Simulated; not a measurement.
# Se4HgPb2, a composed functional: a self-consistent calculation at fixed positions

Program: an electronic-structure code (development build), plane waves with its own PAW datasets. The cell is a known structure type with other elements put in, at an estimated volume. It was generated, and needn't be a real material.

## Input

Lengths are in Å, energies in eV and positions fractional. Keys for the starting density, mixing and convergence are left out.

```yaml
crystal:
  lattice:
    - [0.0, 5.814917, 0.0]
    - [5.814917, 0.0, 0.0]
    - [2.907459, 2.907459, -5.952119]
  atoms:
    - { symbol: Se, position: [0.367, 0.407, 0.726] }
    - { symbol: Se, position: [0.593, 0.093, 0.274] }
    - { symbol: Se, position: [0.907, 0.867, 0.726] }
    - { symbol: Se, position: [0.133, 0.633, 0.274] }
    - { symbol: Hg, position: [0.0, 0.0, 0.0] }
    - { symbol: Pb, position: [0.75, 0.25, 0.5] }
    - { symbol: Pb, position: [0.5, 0.5, 0.0] }
kpoints:
  mp_grid: { grid: [2, 2, 2], shift: [0, 0, 0] }
magnetization:
  spin_polarized: false
scf:
  occupations: { method: fermi_dirac, width: 0.0118 }
hamiltonian:
  pseudopotentials: { kind: paw }
  xc: { exchange: pbe, correlation: pbe, exx: { coeff: 0.152 } }
basis:
  ecutwfc: 420
```

## Result

The hybrid ran on the mesh above. Its free energy and density were then corrected to a 4×4×3 mesh, by adding the change that a PBE run showed between the two meshes.

- Free energy: -59506.5716 eV per cell, -8500.9388 eV per atom (its zero depends on the PAW datasets)
- Valence electrons: 112
- k-points at the start of the run: 4
- Spin: not polarised

Electrons near each atom are the smooth valence density's integral over a sphere (radii in Å: Se 1.40, Hg 1.40, Pb 1.40). The spheres may overlap, only waves up to 11 Å⁻¹ are summed, and the values aren't ionic charges.

| Atom | Electrons |
|---|---|
| Se 1 | 15.08 |
| Se 2 | 15.08 |
| Se 3 | 15.08 |
| Se 4 | 15.08 |
| Hg 5 | 18.65 |
| Pb 6 | 12.19 |
| Pb 7 | 12.16 |

Long-wave Fourier components of the smooth valence density, as its integral over the cell times exp(-iG·r), in electrons:

| h k l | d, Å | Re | Im |
|---|---|---|---|
| 0 0 1 | 5.952 | 8.82 | 0.00 |
| 0 1 0 | 5.225 | 5.87 | -5.62 |
| 0 1 1 | 5.225 | 5.87 | 5.62 |
| 1 0 0 | 5.225 | 5.87 | 5.62 |
| 1 0 1 | 5.225 | 5.87 | -5.62 |
| 1 1 1 | 4.112 | 14.4 | 0.00 |
| 1 -1 0 | 4.112 | 14.4 | 0.00 |
| 1 1 2 | 3.383 | 30.5 | -45.7 |
| 1 1 0 | 3.383 | 30.5 | 45.7 |
| 1 -1 1 | 3.383 | 30.5 | 45.7 |
| 1 -1 -1 | 3.383 | 30.5 | -45.7 |
| 0 1 2 | 3.278 | 5.26 | -11.0 |
| 1 0 2 | 3.278 | 5.26 | 11.0 |
| 0 1 -1 | 3.278 | 5.26 | 11.0 |

This state isn't known to be the ground state.
